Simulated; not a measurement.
# Mg3La3Ga3, r2SCAN: a self-consistent calculation at fixed positions

Program: an electronic-structure code (development build), plane waves with its own PAW datasets. The cell is a known structure type with other elements put in, then strained and with its atoms displaced. It was generated, and needn't be a real material.

## Input

Lengths are in Å, energies in eV and positions fractional. Keys for the starting density, mixing and convergence are left out.

```yaml
crystal:
  lattice:
    - [3.749689, 6.456624, -0.034866]
    - [-3.798536, 6.484826, -0.043478]
    - [0.005248, -0.027567, 4.64872]
  atoms:
    - { symbol: Mg, position: [0.234345, 0.736482, 0.552008] }
    - { symbol: Mg, position: [0.730511, 0.013561, 0.482095] }
    - { symbol: Mg, position: [0.046854, 0.22656, 0.487609] }
    - { symbol: La, position: [0.556389, 0.468965, 0.940349] }
    - { symbol: La, position: [0.432844, 0.998377, 0.974572] }
    - { symbol: La, position: [0.028673, 0.512953, 0.977497] }
    - { symbol: Ga, position: [0.667313, 0.636089, 0.534524] }
    - { symbol: Ga, position: [0.322722, 0.33546, 0.480896] }
    - { symbol: Ga, position: [0.992806, 0.063231, 0.996798] }
kpoints:
  mp_grid: { grid: [3, 3, 4], shift: [0.5, 0.0, 0.0] }
magnetization:
  spin_polarized: false
scf:
  occupations: { method: gaussian, width: 0.0199 }
  lower_state_search: "off"
hamiltonian:
  pseudopotentials: { kind: paw }
  xc: r2scan
basis:
  ecutwfc: 500
```

## Result

- Free energy: -35946.8125 eV per cell, -3994.0903 eV per atom (its zero depends on the PAW datasets)
- Energy extrapolated to zero smearing: -35946.8121 eV per cell
- Valence electrons: 102
- k-points at the start of the run: 19
- Spin: not polarised

Electrons near each atom are the smooth valence density's integral over a sphere (radii in Å: Mg 1.40, La 1.40, Ga 1.40). The spheres may overlap, only waves up to 11 Å⁻¹ are summed, and the values aren't ionic charges.

| Atom | Electrons |
|---|---|
| Mg 1 | 8.94 |
| Mg 2 | 8.86 |
| Mg 3 | 9.10 |
| La 4 | 8.32 |
| La 5 | 8.24 |
| La 6 | 8.24 |
| Ga 7 | 12.18 |
| Ga 8 | 12.25 |
| Ga 9 | 11.99 |

Long-wave Fourier components of the smooth valence density, as its integral over the cell times exp(-iG·r), in electrons:

| h k l | d, Å | Re | Im |
|---|---|---|---|
| 0 1 0 | 6.541 | -1.83 | -7.51 |
| 1 0 0 | 6.499 | 1.70 | -4.55 |
| 1 1 0 | 6.470 | 0.37 | -6.39 |
| 0 0 1 | 4.649 | -15.3 | 7.08 |
| 0 1 -1 | 3.804 | 13.6 | 1.47 |
| 1 1 -1 | 3.797 | 3.94 | -8.90 |
| 1 0 -1 | 3.788 | 8.08 | 3.98 |
| 0 1 1 | 3.775 | 2.47 | -6.02 |
| 1 -1 0 | 3.774 | 17.8 | 13.3 |
| 1 0 1 | 3.773 | 8.01 | -1.16 |
| 1 2 0 | 3.757 | 12.6 | 8.16 |
| 1 1 1 | 3.754 | 11.1 | -2.50 |
| 2 1 0 | 3.733 | 15.0 | -6.63 |
| 0 2 0 | 3.271 | 6.94 | -11.4 |

This state isn't known to be the ground state.
